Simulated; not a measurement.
# Os2O4, PBE +U: a self-consistent calculation at fixed positions

Program: an electronic-structure code (development build), plane waves with its own PAW datasets. The cell is a known structure type with other elements put in, at an estimated volume. It was generated, and needn't be a real material.

## Input

Lengths are in Å, energies in eV and positions fractional. Keys for the starting density, mixing and convergence are left out.

```yaml
crystal:
  lattice:
    - [4.67191773, 0.0, 0.0]
    - [0.0, 4.67191773, 0.0]
    - [0.0, 0.0, 3.07109295]
  symmetry: { detect: false, time_reversal: true }
  atoms:
    - { symbol: Os, position: [0.0, 0.0, 0.0], spin: 4.0 }
    - { symbol: Os, position: [0.5, 0.5, 0.5], spin: 4.0 }
    - { symbol: O, position: [0.304, 0.304, 0.0] }
    - { symbol: O, position: [0.696, 0.696, 0.0] }
    - { symbol: O, position: [0.804, 0.196, 0.5] }
    - { symbol: O, position: [0.196, 0.804, 0.5] }
kpoints:
  mp_grid: { grid: [4, 4, 6], shift: [0.5, 0.5, 0.0] }
magnetization:
  spin_polarized: true
scf:
  occupations: { method: fermi_dirac }
hamiltonian:
  pseudopotentials: { kind: paw }
  xc: pbe
  hubbard:
    projectors: all-electron-ortho-atomic
    sites: [{ species: Os, l: d, u_eff: 3.59 }]
basis:
  ecutwfc: 420
```

## Result

- Free energy: -25028.0507 eV per cell, -4171.3418 eV per atom (its zero depends on the PAW datasets)
- Energy extrapolated to zero smearing: -25028.0490 eV per cell
- Valence electrons: 56
- k-points at the start of the run: 48
- Spin: collinear
- Total spin moment of the cell: about 0.0 μB

Electrons near each atom are the smooth valence density's integral over a sphere (radii in Å: Os 1.40, O 0.95). The spheres may overlap, only waves up to 11 Å⁻¹ are summed, and the values aren't ionic charges. The spin moments are the program's own, from other spheres that don't overlap.

| Atom | Electrons | Spin moment, μB |
|---|---|---|
| Os 1 | 15.24 | -0.93 |
| Os 2 | 15.23 | 0.93 |
| O 3 | 5.79 | 0.03 |
| O 4 | 5.79 | 0.03 |
| O 5 | 5.79 | -0.03 |
| O 6 | 5.79 | -0.03 |

Long-wave Fourier components of the smooth valence density, as its integral over the cell times exp(-iG·r), in electrons:

| h k l | d, Å | Re | Im |
|---|---|---|---|
| 1 1 0 | 3.304 | 21.5 | 0.00 |
| 1 -1 0 | 3.304 | 21.5 | 0.00 |
| 0 1 1 | 2.566 | 9.76 | 0.00 |
| 0 1 -1 | 2.566 | 9.76 | 0.00 |
| 1 0 1 | 2.566 | 9.76 | 0.00 |
| 1 0 -1 | 2.566 | 9.76 | 0.00 |
| 0 2 0 | 2.336 | 2.11 | 0.00 |
| 2 0 0 | 2.336 | 2.11 | 0.00 |
| 1 1 1 | 2.249 | -12.2 | 0.00 |
| 1 1 -1 | 2.249 | -12.2 | 0.00 |
| 1 -1 1 | 2.249 | 12.2 | 0.00 |
| 1 -1 -1 | 2.249 | 12.2 | 0.00 |
| 1 2 0 | 2.089 | 7.76 | 0.00 |
| 1 -2 0 | 2.089 | -7.76 | 0.00 |

This state isn't known to be the ground state.
